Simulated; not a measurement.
# Mn2Cl4, HSE06: a self-consistent calculation at fixed positions

Program: an electronic-structure code (development build), plane waves with its own PAW datasets. The cell is a known structure type with other elements put in, at an estimated volume. It was generated, and needn't be a real material.

## Input

Lengths are in Å, energies in eV and positions fractional. Keys for the starting density, mixing and convergence are left out.

```yaml
crystal:
  lattice:
    - [5.86455797, 0.0, 0.0]
    - [0.0, 5.86455797, 0.0]
    - [0.0, 0.0, 3.83076964]
  atoms:
    - { symbol: Mn, position: [0.0, 0.0, 0.0], spin: 4.5 }
    - { symbol: Mn, position: [0.5, 0.5, 0.5], spin: 4.5 }
    - { symbol: Cl, position: [0.30515, 0.30515, 0.0] }
    - { symbol: Cl, position: [0.19485, 0.80515, 0.5] }
    - { symbol: Cl, position: [0.69485, 0.69485, 0.0] }
    - { symbol: Cl, position: [0.80515, 0.19485, 0.5] }
kpoints:
  mp_grid: { grid: [2, 2, 3], shift: [0, 0, 0] }
magnetization:
  spin_polarized: true
scf:
  occupations: { method: fermi_dirac, width: 0.0205 }
  lower_state_search: full
hamiltonian:
  pseudopotentials: { kind: paw }
  xc: hse06
basis:
  ecutwfc: 420
```

## Result

The hybrid ran on the mesh above. Its free energy and density were then corrected to a 3×3×5 mesh, by adding the change that a PBE run showed between the two meshes.

- Free energy: -12125.8826 eV per cell, -2020.9804 eV per atom (its zero depends on the PAW datasets)
- Valence electrons: 58
- Spin: collinear
- Total spin moment of the cell: about 0.0 μB

Electrons near each atom are the smooth valence density's integral over a sphere (radii in Å: Mn 1.40, Cl 1.28). The spheres may overlap, only waves up to 11 Å⁻¹ are summed, and the values aren't ionic charges. The spin moments are the program's own, from other spheres that don't overlap.

| Atom | Electrons | Spin moment, μB |
|---|---|---|
| Mn 1 | 13.87 | -4.47 |
| Mn 2 | 13.87 | 4.47 |
| Cl 3 | 6.31 | 0.03 |
| Cl 4 | 6.31 | -0.03 |
| Cl 5 | 6.31 | 0.03 |
| Cl 6 | 6.31 | -0.03 |

Long-wave Fourier components of the smooth valence density, as its integral over the cell times exp(-iG·r), in electrons:

| h k l | d, Å | Re | Im |
|---|---|---|---|
| 1 1 0 | 4.147 | 26.0 | 0.00 |
| 1 -1 0 | 4.147 | 26.0 | 0.00 |
| 0 1 1 | 3.207 | 16.0 | 0.00 |
| 0 1 -1 | 3.207 | 16.0 | 0.00 |
| 1 0 1 | 3.207 | 16.0 | 0.00 |
| 1 0 -1 | 3.207 | 16.0 | 0.00 |
| 0 2 0 | 2.932 | 9.92 | 0.00 |
| 2 0 0 | 2.932 | 9.92 | 0.00 |
| 1 1 1 | 2.814 | -11.4 | 0.00 |
| 1 1 -1 | 2.814 | -11.4 | 0.00 |
| 1 -1 1 | 2.814 | 11.4 | 0.00 |
| 1 -1 -1 | 2.814 | 11.4 | 0.00 |
| 1 2 0 | 2.623 | 6.83 | 0.00 |
| 1 -2 0 | 2.623 | -6.83 | 0.00 |

This state isn't known to be the ground state.
